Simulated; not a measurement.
# Sr2MoRuO6, PBE: a self-consistent calculation at fixed positions

Program: an electronic-structure code (development build), plane waves with its own PAW datasets. The cell is a known structure type with other elements put in, at an estimated volume. It was generated, and needn't be a real material.

## Input

Lengths are in Å, energies in eV and positions fractional. Keys for the starting density, mixing and convergence are left out.

```yaml
crystal:
  lattice:
    - [-0.001447, 5.521189, 0.0]
    - [5.519871, 0.0, 0.0]
    - [2.759896, 2.759083, -3.927035]
  atoms:
    - { symbol: Sr, position: [0.25154, 0.7515, 0.4998] }
    - { symbol: Sr, position: [0.74846, 0.2485, 0.5002] }
    - { symbol: Mo, position: [0.0, 0.0, 0.0] }
    - { symbol: Ru, position: [0.5, 0.5, 0.0] }
    - { symbol: O, position: [0.23148, 0.2408, 0.50606] }
    - { symbol: O, position: [0.76852, 0.7592, 0.49394] }
    - { symbol: O, position: [0.2188, 0.25862, 0.01536] }
    - { symbol: O, position: [0.7812, 0.74138, 0.98464] }
    - { symbol: O, position: [0.26686, 0.77728, 0.0164] }
    - { symbol: O, position: [0.73314, 0.22272, 0.9836] }
kpoints:
  mp_grid: { grid: [4, 4, 5], shift: [0.5, 0.5, 0.0] }
magnetization:
  spin_polarized: false
scf:
  occupations: { method: fermi_dirac, width: 0.0213 }
  lower_state_search: "off"
hamiltonian:
  pseudopotentials: { kind: paw }
  xc: pbe
basis:
  ecutwfc: 420
```

## Result

- Free energy: -21334.2882 eV per cell, -2133.4288 eV per atom (its zero depends on the PAW datasets)
- Energy extrapolated to zero smearing: -21334.2881 eV per cell
- Valence electrons: 86
- k-points at the start of the run: 40
- Spin: not polarised

Electrons near each atom are the smooth valence density's integral over a sphere (radii in Å: Sr 1.40, Mo 1.40, Ru 1.40, O 0.95). The spheres may overlap, only waves up to 11 Å⁻¹ are summed, and the values aren't ionic charges.

| Atom | Electrons |
|---|---|
| Sr 1 | 8.08 |
| Sr 2 | 8.08 |
| Mo 3 | 13.76 |
| Ru 4 | 15.85 |
| O 5 | 5.77 |
| O 6 | 5.77 |
| O 7 | 5.78 |
| O 8 | 5.78 |
| O 9 | 5.78 |
| O 10 | 5.78 |

Long-wave Fourier components of the smooth valence density, as its integral over the cell times exp(-iG·r), in electrons:

| h k l | d, Å | Re | Im |
|---|---|---|---|
| 1 0 0 | 4.518 | -0.12 | 0.00 |
| 0 1 1 | 4.516 | -1.21 | 0.00 |
| 1 0 1 | 4.516 | -4.07 | 0.00 |
| 0 1 0 | 4.516 | -0.19 | 0.00 |
| 0 0 1 | 3.927 | 19.1 | 0.00 |
| 1 -1 0 | 3.904 | 18.8 | 0.00 |
| 1 1 1 | 3.903 | 18.3 | 0.00 |
| 1 -1 -1 | 2.769 | 15.3 | 0.00 |
| 1 1 0 | 2.768 | 15.6 | 0.00 |
| 1 -1 1 | 2.768 | 15.5 | 0.00 |
| 1 1 2 | 2.768 | 14.7 | 0.00 |
| 2 0 1 | 2.761 | 16.2 | 0.00 |
| 0 2 1 | 2.760 | 16.6 | 0.00 |
| 1 0 -1 | 2.366 | -0.79 | 0.00 |

This state isn't known to be the ground state.
